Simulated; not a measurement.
# Cu2Al2Br8, r2SCAN: a self-consistent calculation at fixed positions

Program: an electronic-structure code (development build), plane waves with its own PAW datasets. The cell is a crystal's, with a point defect. It was generated, and needn't be a real material.

## Input

Lengths are in Å, energies in eV and positions fractional. Keys for the starting density, mixing and convergence are left out.

```yaml
crystal:
  lattice:
    - [5.68809, -0.013597, 0.012638]
    - [-0.013597, 5.667329, 0.002396]
    - [0.023382, 0.004434, 10.520253]
  atoms:
    - { symbol: Cu, position: [0.513454, 0.541596, 0.529026] }
    - { symbol: Cu, position: [0.50726, 0.521102, 0.01061] }
    - { symbol: Al, position: [0.471206, 0.002051, 0.243946] }
    - { symbol: Br, position: [0.997513, 0.480449, 0.769611] }
    - { symbol: Br, position: [0.715842, 0.218613, 0.38869] }
    - { symbol: Br, position: [0.206414, 0.242797, 0.61696] }
    - { symbol: Br, position: [0.255371, 0.736772, 0.378634] }
    - { symbol: Br, position: [0.78928, 0.742575, 0.640353] }
    - { symbol: Br, position: [0.77978, 0.759082, 0.109451] }
    - { symbol: Br, position: [0.288191, 0.738675, 0.877141] }
    - { symbol: Al, position: [0.22519, 0.272238, 0.128308] }
    - { symbol: Br, position: [0.810127, 0.246355, 0.871448] }
kpoints:
  mp_grid: { grid: [3, 3, 2], shift: [0.0, 0.0, 0.0] }
magnetization:
  spin_polarized: false
scf:
  occupations: { method: fermi_dirac }
  lower_state_search: "off"
hamiltonian:
  pseudopotentials: { kind: paw }
  xc: r2scan
basis:
  ecutwfc: 500
```

## Result

- Free energy: -36682.2781 eV per cell, -3056.8565 eV per atom (its zero depends on the PAW datasets)
- Energy extrapolated to zero smearing: -36682.1397 eV per cell
- Valence electrons: 100
- k-points at the start of the run: 10
- Spin: not polarised

Electrons near each atom are the smooth valence density's integral over a sphere (radii in Å: Cu 1.40, Al 1.40, Br 1.40). The spheres may overlap, only waves up to 11 Å⁻¹ are summed, and the values aren't ionic charges.

| Atom | Electrons |
|---|---|
| Cu 1 | 18.42 |
| Cu 2 | 18.62 |
| Al 3 | 2.10 |
| Br 4 | 6.74 |
| Br 5 | 6.12 |
| Br 6 | 6.17 |
| Br 7 | 6.15 |
| Br 8 | 6.24 |
| Br 9 | 6.12 |
| Br 10 | 6.23 |
| Al 11 | 1.79 |
| Br 12 | 6.41 |

Long-wave Fourier components of the smooth valence density, as the integral over the cell of the density times exp(-iG·r), in electrons:

| h k l | d, Å | Re | Im |
|---|---|---|---|
| 0 0 1 | 10.520 | -1.62 | 9.90 |
| 1 0 0 | 5.688 | -27.9 | 5.10 |
| 0 1 0 | 5.667 | -37.1 | 10.0 |
| 0 0 2 | 5.260 | 28.2 | -3.67 |
| 1 0 1 | 5.013 | 1.43 | 8.89 |
| 1 0 -1 | 4.994 | -0.19 | -4.66 |
| 0 1 1 | 4.991 | -0.03 | -6.97 |
| 0 1 -1 | 4.988 | -3.79 | 10.4 |
| 1 -1 0 | 4.024 | 24.1 | 7.15 |
| 1 1 0 | 4.005 | 28.8 | -8.74 |
| 1 0 2 | 3.870 | -29.8 | 7.43 |
| 0 1 2 | 3.857 | -22.7 | 12.7 |
| 0 1 -2 | 3.854 | -31.7 | -0.87 |
| 1 0 -2 | 3.853 | -37.4 | -3.59 |

This state isn't known to be the ground state.
